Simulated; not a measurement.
# Ca2Na2C3O9, r2SCAN: a self-consistent calculation at fixed positions

Program: an electronic-structure code (development build), plane waves with its own PAW datasets. The cell is strained, with displaced atoms. It was generated, and needn't be a real material.

## Input

Lengths are in Å, energies in eV and positions fractional. Keys for the starting density, mixing and convergence are left out.

```yaml
crystal:
  lattice:
    - [-4.854939, -0.068719, 0.076447]
    - [-0.131544, -5.354295, 3.452117]
    - [0.021703, 5.409356, 3.537574]
  atoms:
    - { symbol: Ca, position: [0.490864, 0.776172, 0.208309] }
    - { symbol: Ca, position: [0.509654, 0.211087, 0.77892] }
    - { symbol: Na, position: [0.99273, 0.932193, 0.931853] }
    - { symbol: Na, position: [0.502016, 0.606896, 0.618088] }
    - { symbol: C, position: [0.996083, 0.874658, 0.472114] }
    - { symbol: C, position: [0.998775, 0.464641, 0.871859] }
    - { symbol: O, position: [0.997634, 0.878176, 0.277196] }
    - { symbol: O, position: [0.996883, 0.274398, 0.868951] }
    - { symbol: O, position: [0.765947, 0.864867, 0.552924] }
    - { symbol: O, position: [0.23087, 0.552769, 0.873018] }
    - { symbol: O, position: [0.227963, 0.876938, 0.563705] }
    - { symbol: O, position: [0.755037, 0.563252, 0.875357] }
    - { symbol: C, position: [0.497493, 0.22804, 0.227842] }
    - { symbol: O, position: [0.505158, 0.037194, 0.041128] }
    - { symbol: O, position: [0.501301, 0.211113, 0.414922] }
    - { symbol: O, position: [0.512798, 0.413697, 0.216063] }
kpoints:
  mp_grid: { grid: [4, 3, 3], shift: [0.0, 0.0, 0.0] }
magnetization:
  spin_polarized: false
scf:
  occupations: { method: tetrahedron }
  lower_state_search: "off"
hamiltonian:
  pseudopotentials: { kind: paw }
  xc: r2scan
basis:
  ecutwfc: 500
```

## Result

- Free energy: -12504.4887 eV per cell, -781.5305 eV per atom (its zero depends on the PAW datasets)
- Valence electrons: 104
- k-points at the start of the run: 19
- Spin: not polarised

Electrons near each atom are the smooth valence density's integral over a sphere (radii in Å: Ca 1.40, Na 1.40, C 1.06, O 0.95). The spheres may overlap, only waves up to 11 Å⁻¹ are summed, and the values aren't ionic charges.

| Atom | Electrons |
|---|---|
| Ca 1 | 8.57 |
| Ca 2 | 8.57 |
| Na 3 | 8.34 |
| Na 4 | 8.60 |
| C 5 | 6.28 |
| C 6 | 6.27 |
| O 7 | 6.04 |
| O 8 | 6.14 |
| O 9 | 6.09 |
| O 10 | 6.05 |
| O 11 | 6.06 |
| O 12 | 6.01 |
| C 13 | 6.27 |
| O 14 | 5.99 |
| O 15 | 6.06 |
| O 16 | 6.11 |

Long-wave Fourier components of the smooth valence density, as the integral over the cell of the density times exp(-iG·r), in electrons:

| h k l | d, Å | Re | Im |
|---|---|---|---|
| 0 0 1 | 5.904 | 6.60 | 8.37 |
| 0 1 0 | 5.816 | 6.43 | 7.80 |
| 0 1 -1 | 5.380 | -9.58 | 0.80 |
| 1 0 0 | 4.852 | -15.7 | 1.45 |
| 1 1 0 | 3.805 | 10.0 | 10.4 |
| 1 0 1 | 3.769 | 8.19 | 10.7 |
| 1 0 -1 | 3.728 | 8.58 | -9.86 |
| 1 1 -1 | 3.656 | -11.0 | -0.29 |
| 1 -1 0 | 3.651 | 9.55 | -10.3 |
| 1 -1 1 | 3.552 | -11.9 | 1.72 |
| 0 1 1 | 3.493 | -0.88 | -16.7 |
| 0 1 -2 | 3.212 | -1.23 | 11.1 |
| 0 2 -1 | 3.169 | -1.26 | -10.8 |
| 0 0 2 | 2.952 | -1.23 | 8.61 |

This state isn't known to be the ground state.
